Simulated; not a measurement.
# Cu2ZnSnS4, r2SCAN: a self-consistent calculation at fixed positions

Program: an electronic-structure code (development build), plane waves with its own PAW datasets. The cell is disordered. It was generated, and needn't be a real material.

## Input

Lengths are in Å, energies in eV and positions fractional. Keys for the starting density, mixing and convergence are left out.

```yaml
crystal:
  lattice:
    - [6.581141, -0.112635, -0.27615]
    - [0.004588, 5.297021, 0.185896]
    - [0.515069, -0.606123, 4.797459]
  atoms:
    - { symbol: Cu, position: [0.944021, 0.224222, 0.908517] }
    - { symbol: Cu, position: [0.773472, 0.976531, 0.404409] }
    - { symbol: Zn, position: [0.010486, 0.525762, 0.419162] }
    - { symbol: Sn, position: [0.355782, 0.288769, 0.608246] }
    - { symbol: S, position: [0.687026, 0.600238, 0.77831] }
    - { symbol: S, position: [0.501128, 0.159247, 0.076982] }
    - { symbol: S, position: [0.050801, 0.732741, 0.939534] }
    - { symbol: S, position: [0.397638, 0.694952, 0.154714] }
kpoints:
  mp_grid: { grid: [3, 4, 4], shift: [0.5, 0.5, 0.0] }
magnetization:
  spin_polarized: false
scf:
  occupations: { method: methfessel_paxton, width: 0.2367 }
  lower_state_search: "off"
hamiltonian:
  pseudopotentials: { kind: paw }
  xc: r2scan
basis:
  ecutwfc: 500
```

## Result

- Free energy: -26245.9764 eV per cell, -3280.7470 eV per atom (its zero depends on the PAW datasets)
- Energy extrapolated to zero smearing: -26245.9761 eV per cell
- Valence electrons: 88
- k-points at the start of the run: 24
- Spin: not polarised

Electrons near each atom are the smooth valence density's integral over a sphere (radii in Å: Cu 1.40, Zn 1.40, Sn 1.40, S 1.32). The spheres may overlap, only waves up to 11 Å⁻¹ are summed, and the values aren't ionic charges.

| Atom | Electrons |
|---|---|
| Cu 1 | 18.06 |
| Cu 2 | 17.99 |
| Zn 3 | 10.97 |
| Sn 4 | 12.02 |
| S 5 | 5.12 |
| S 6 | 5.16 |
| S 7 | 5.09 |
| S 8 | 5.05 |

Long-wave Fourier components of the smooth valence density, as its integral over the cell times exp(-iG·r), in electrons:

| h k l | d, Å | Re | Im |
|---|---|---|---|
| 1 0 0 | 6.573 | 16.5 | 13.6 |
| 0 1 0 | 5.279 | 3.51 | -16.1 |
| 0 0 1 | 4.833 | -6.06 | 1.81 |
| 1 -1 0 | 4.139 | -0.28 | 21.5 |
| 1 1 0 | 4.092 | -6.53 | 13.2 |
| 1 0 1 | 4.021 | 11.0 | -1.10 |
| 1 0 -1 | 3.778 | -0.65 | -6.00 |
| 0 1 -1 | 3.734 | -15.0 | 0.85 |
| 0 1 1 | 3.417 | 13.0 | -13.4 |
| 1 -1 1 | 3.332 | -1.61 | 9.34 |
| 2 0 0 | 3.286 | 7.72 | 20.3 |
| 1 1 -1 | 3.167 | 4.11 | -29.8 |
| 1 1 1 | 3.080 | 31.3 | -23.2 |
| 1 -1 -1 | 2.985 | -11.3 | -7.01 |

This state isn't known to be the ground state.
